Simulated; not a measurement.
# B2Co3Hf, BLYP: a self-consistent calculation at fixed positions

Program: an electronic-structure code (development build), plane waves with its own PAW datasets. The cell is strained, with displaced atoms. It was generated, and needn't be a real material.

## Input

Lengths are in Å, energies in eV and positions fractional. Keys for the starting density, mixing and convergence are left out.

```yaml
crystal:
  lattice:
    - [2.387787, 4.13275, -0.060117]
    - [-2.44225, 4.164194, 0.036434]
    - [-0.060564, -0.008577, 2.970604]
  atoms:
    - { symbol: B, position: [0.33655, 0.330533, 0.000811] }
    - { symbol: B, position: [0.652837, 0.665707, 0.979432] }
    - { symbol: Co, position: [0.5056, 0.497482, 0.505239] }
    - { symbol: Co, position: [0.510783, 0.98529, 0.492007] }
    - { symbol: Co, position: [0.013452, 0.483543, 0.487652] }
    - { symbol: Hf, position: [0.995982, 0.006072, 0.994584] }
kpoints:
  mp_grid: { grid: [4, 4, 6], shift: [0.0, 0.5, 0.5] }
magnetization:
  spin_polarized: false
scf:
  occupations: { method: gaussian, width: 0.254 }
  lower_state_search: "off"
hamiltonian:
  pseudopotentials: { kind: paw }
  xc: blyp
basis:
  ecutwfc: 420
```

## Result

- Free energy: -31462.8615 eV per cell, -5243.8103 eV per atom (its zero depends on the PAW datasets)
- Energy extrapolated to zero smearing: -31462.8059 eV per cell
- Valence electrons: 83
- k-points at the start of the run: 48
- Spin: not polarised

Electrons near each atom are the smooth valence density's integral over a sphere (radii in Å: B 1.15, Co 1.39, Hf 1.40). The spheres may overlap, only waves up to 11 Å⁻¹ are summed, and the values aren't ionic charges.

| Atom | Electrons |
|---|---|
| B 1 | 3.28 |
| B 2 | 3.35 |
| Co 3 | 17.81 |
| Co 4 | 17.71 |
| Co 5 | 17.67 |
| Hf 6 | 24.10 |

Long-wave Fourier components of the smooth valence density, as its integral over the cell times exp(-iG·r), in electrons:

| h k l | d, Å | Re | Im |
|---|---|---|---|
| 0 1 0 | 4.196 | 4.26 | -1.21 |
| 1 0 0 | 4.148 | 4.02 | 0.71 |
| 1 1 0 | 4.148 | 4.39 | -1.27 |
| 0 0 1 | 2.969 | -17.7 | -0.42 |
| 0 1 1 | 2.461 | 25.0 | 0.08 |
| 1 0 -1 | 2.459 | 25.3 | 0.39 |
| 1 1 -1 | 2.421 | 24.8 | -1.77 |
| 1 -1 0 | 2.413 | 5.70 | 4.31 |
| 1 2 0 | 2.413 | 5.36 | -0.56 |
| 1 1 1 | 2.407 | 24.9 | 2.72 |
| 0 1 -1 | 2.388 | 24.7 | -0.64 |
| 2 1 0 | 2.386 | 5.31 | 1.21 |
| 1 0 1 | 2.372 | 24.2 | -0.13 |
| 0 2 0 | 2.098 | 41.6 | 3.22 |

This state isn't known to be the ground state.
